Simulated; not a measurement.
# SnMn3N, r2SCANh: a self-consistent calculation at fixed positions

Program: an electronic-structure code (development build), plane waves with its own PAW datasets. The cell is strained, with displaced atoms. It was generated, and needn't be a real material.

## Input

Lengths are in Å, energies in eV and positions fractional. Keys for the starting density, mixing and convergence are left out.

```yaml
crystal:
  lattice:
    - [4.047052, 0.015173, -0.032632]
    - [0.015173, 4.093237, 0.012957]
    - [-0.032632, 0.012957, 3.994692]
  atoms:
    - { symbol: Sn, position: [0.048599, 0.023056, 0.006543], spin: 0.0 }
    - { symbol: Mn, position: [0.978397, 0.528894, 0.583755], spin: 4.5 }
    - { symbol: Mn, position: [0.519191, 0.005597, 0.462933], spin: -4.5 }
    - { symbol: Mn, position: [0.480634, 0.454631, 0.011956], spin: 4.5 }
    - { symbol: "N", position: [0.443299, 0.533782, 0.557062], spin: 0.0 }
kpoints:
  mp_grid: { grid: [3, 3, 3], shift: [0, 0, 0] }
magnetization:
  spin_polarized: true
scf:
  occupations: { method: fermi_dirac }
hamiltonian:
  pseudopotentials: { kind: paw }
  xc: r2scanh
basis:
  ecutwfc: 500
```

## Result

The hybrid ran on the mesh above. Its free energy and density were then corrected to a 5×5×5 mesh, by adding the change that an r2SCAN run showed between the two meshes.

- Free energy: -18133.4785 eV per cell, -3626.6957 eV per atom (its zero depends on the PAW datasets)
- Valence electrons: 64
- k-points at the start of the run: 14
- Spin: collinear
- Total spin moment of the cell: about 3.8 μB

Electrons near each atom are the smooth valence density's integral over a sphere (radii in Å: Sn 1.40, Mn 1.40, N 1.02). The spheres may overlap, only waves up to 11 Å⁻¹ are summed, and the values aren't ionic charges. The spin moments are the program's own, from other spheres that don't overlap.

| Atom | Electrons | Spin moment, μB |
|---|---|---|
| Sn 1 | 12.66 | -0.04 |
| Mn 2 | 14.78 | 3.15 |
| Mn 3 | 14.62 | -3.35 |
| Mn 4 | 14.89 | 3.14 |
| N 5 | 5.14 | -0.03 |

Long-wave Fourier components of the smooth valence density, as its integral over the cell times exp(-iG·r), in electrons:

| h k l | d, Å | Re | Im |
|---|---|---|---|
| 0 1 0 | 4.093 | -5.20 | -2.28 |
| 1 0 0 | 4.047 | -6.08 | -2.87 |
| 0 0 1 | 3.994 | -3.73 | 3.35 |
| 1 1 0 | 2.889 | -0.47 | 3.13 |
| 0 1 1 | 2.868 | -1.63 | -14.0 |
| 1 -1 0 | 2.867 | 0.85 | -3.39 |
| 1 0 -1 | 2.866 | 1.69 | -11.6 |
| 0 1 -1 | 2.849 | 1.40 | 2.24 |
| 1 0 1 | 2.820 | 1.22 | 1.86 |
| 1 1 -1 | 2.349 | 27.0 | 0.92 |
| 1 -1 -1 | 2.347 | 27.5 | 0.04 |
| 1 1 1 | 2.333 | 27.0 | -3.58 |
| 1 -1 1 | 2.312 | 28.8 | -4.38 |
| 0 2 0 | 2.046 | 28.5 | -1.57 |

This state isn't known to be the ground state.
